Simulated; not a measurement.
# SnTl2Cl6, a composed functional: a self-consistent calculation at fixed positions

Program: an electronic-structure code (development build), plane waves with its own PAW datasets. The cell matches entry 1010177 of the Crystallography Open Database, at 0.998 times its volume per atom.

## Input

Lengths are in Å, energies in eV and positions fractional. Keys for the starting density, mixing and convergence are left out.

```yaml
crystal:
  lattice:
    - [0.0, 4.982243, 4.982243]
    - [4.982243, 0.0, 4.982243]
    - [4.982243, 4.982243, 0.0]
  atoms:
    - { symbol: Sn, position: [0.0, 0.0, 0.0] }
    - { symbol: Tl, position: [0.25, 0.25, 0.25] }
    - { symbol: Tl, position: [0.75, 0.75, 0.75] }
    - { symbol: Cl, position: [0.76, 0.24, 0.24] }
    - { symbol: Cl, position: [0.24, 0.76, 0.24] }
    - { symbol: Cl, position: [0.24, 0.76, 0.76] }
    - { symbol: Cl, position: [0.76, 0.24, 0.76] }
    - { symbol: Cl, position: [0.24, 0.24, 0.76] }
    - { symbol: Cl, position: [0.76, 0.76, 0.24] }
kpoints:
  mp_grid: { grid: [3, 3, 3], shift: [0.0, 0.0, 0.0] }
magnetization:
  spin_polarized: false
scf:
  occupations: { method: fermi_dirac, width: 0.0313 }
  lower_state_search: "off"
hamiltonian:
  pseudopotentials: { kind: paw }
  xc: { exchange: r2scan, correlation: pbesol }
basis:
  ecutwfc: 500
```

## Result

- Free energy: -35524.3651 eV per cell, -3947.1517 eV per atom (its zero depends on the PAW datasets)
- Energy extrapolated to zero smearing: -35524.3651 eV per cell
- Valence electrons: 82
- k-points at the start of the run: 4
- Spin: not polarised

Electrons near each atom are the smooth valence density's integral over a sphere (radii in Å: Sn 1.40, Tl 1.40, Cl 1.28). The spheres may overlap, only waves up to 11 Å⁻¹ are summed, and the values aren't ionic charges.

| Atom | Electrons |
|---|---|
| Sn 1 | 12.38 |
| Tl 2 | 11.08 |
| Tl 3 | 11.08 |
| Cl 4 | 6.28 |
| Cl 5 | 6.28 |
| Cl 6 | 6.28 |
| Cl 7 | 6.28 |
| Cl 8 | 6.28 |
| Cl 9 | 6.28 |

Long-wave Fourier components of the smooth valence density, as its integral over the cell times exp(-iG·r), in electrons:

| h k l | d, Å | Re | Im |
|---|---|---|---|
| 0 0 1 | 5.753 | 13.7 | 0.00 |
| 0 1 0 | 5.753 | 13.7 | 0.00 |
| 1 0 0 | 5.753 | 13.7 | 0.00 |
| 1 1 1 | 5.753 | 13.7 | 0.00 |
| 0 1 1 | 4.982 | 2.09 | 0.00 |
| 1 0 1 | 4.982 | 2.09 | 0.00 |
| 1 1 0 | 4.982 | 2.09 | 0.00 |
| 0 1 -1 | 3.523 | 16.6 | 0.00 |
| 1 0 -1 | 3.523 | 16.6 | 0.00 |
| 1 1 2 | 3.523 | 16.6 | 0.00 |
| 1 2 1 | 3.523 | 16.6 | 0.00 |
| 1 -1 0 | 3.523 | 16.6 | 0.00 |
| 2 1 1 | 3.523 | 16.6 | 0.00 |
| 0 1 2 | 3.004 | 7.58 | 0.00 |

This state isn't known to be the ground state.
